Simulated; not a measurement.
# NiHgCl6Cs2, PBE: a self-consistent calculation at fixed positions

Program: an electronic-structure code (development build), plane waves with its own PAW datasets. The cell is a known structure type with other elements put in, at an estimated volume. It was generated, and needn't be a real material.

## Input

Lengths are in Å, energies in eV and positions fractional. Keys for the starting density, mixing and convergence are left out.

```yaml
crystal:
  lattice:
    - [0.0, 7.334212, 0.0]
    - [7.334212, 0.0, 0.0]
    - [3.667106, 3.667106, -5.365462]
  atoms:
    - { symbol: Ni, position: [0.0, 0.0, 0.0] }
    - { symbol: Hg, position: [0.5, 0.5, 0.0] }
    - { symbol: Cl, position: [0.288, 0.288, 0.424] }
    - { symbol: Cl, position: [0.712, 0.712, 0.576] }
    - { symbol: Cs, position: [0.75, 0.25, 0.5] }
    - { symbol: Cs, position: [0.25, 0.75, 0.5] }
    - { symbol: Cl, position: [0.218, 0.218, 0.0] }
    - { symbol: Cl, position: [0.218, 0.782, 0.0] }
    - { symbol: Cl, position: [0.782, 0.782, 0.0] }
    - { symbol: Cl, position: [0.782, 0.218, 0.0] }
kpoints:
  mp_grid: { grid: [3, 3, 4], shift: [0.0, 0.0, 0.0] }
magnetization:
  spin_polarized: false
scf:
  occupations: { method: fermi_dirac }
  lower_state_search: "off"
hamiltonian:
  pseudopotentials: { kind: paw }
  xc: pbe
basis:
  ecutwfc: 420
```

## Result

- Free energy: -37483.2965 eV per cell, -3748.3296 eV per atom (its zero depends on the PAW datasets)
- Energy extrapolated to zero smearing: -37483.2631 eV per cell
- Valence electrons: 98
- k-points at the start of the run: 14
- Spin: not polarised

Electrons near each atom are the smooth valence density's integral over a sphere (radii in Å: Ni 1.38, Hg 1.40, Cl 1.28, Cs 1.40). The spheres may overlap, only waves up to 11 Å⁻¹ are summed, and the values aren't ionic charges.

| Atom | Electrons |
|---|---|
| Ni 1 | 17.58 |
| Hg 2 | 18.66 |
| Cl 3 | 6.27 |
| Cl 4 | 6.27 |
| Cs 5 | 6.67 |
| Cs 6 | 6.67 |
| Cl 7 | 6.22 |
| Cl 8 | 6.22 |
| Cl 9 | 6.22 |
| Cl 10 | 6.22 |

Long-wave Fourier components of the smooth valence density, as its integral over the cell times exp(-iG·r), in electrons:

| h k l | d, Å | Re | Im |
|---|---|---|---|
| 0 1 0 | 6.055 | 1.07 | 0.00 |
| 0 1 1 | 6.055 | 1.07 | 0.00 |
| 1 0 0 | 6.055 | 1.07 | 0.00 |
| 1 0 1 | 6.055 | 1.07 | 0.00 |
| 0 0 1 | 5.365 | 33.6 | 0.00 |
| 1 1 1 | 5.186 | 32.9 | 0.00 |
| 1 -1 0 | 5.186 | 32.9 | 0.00 |
| 1 1 0 | 3.729 | 30.4 | 0.00 |
| 1 1 2 | 3.729 | 30.4 | 0.00 |
| 1 -1 1 | 3.729 | 30.4 | 0.00 |
| 1 -1 -1 | 3.729 | 30.4 | 0.00 |
| 0 2 1 | 3.667 | 29.7 | 0.00 |
| 2 0 1 | 3.667 | 29.7 | 0.00 |
| 0 1 2 | 3.215 | 8.99 | 0.00 |

This state isn't known to be the ground state.
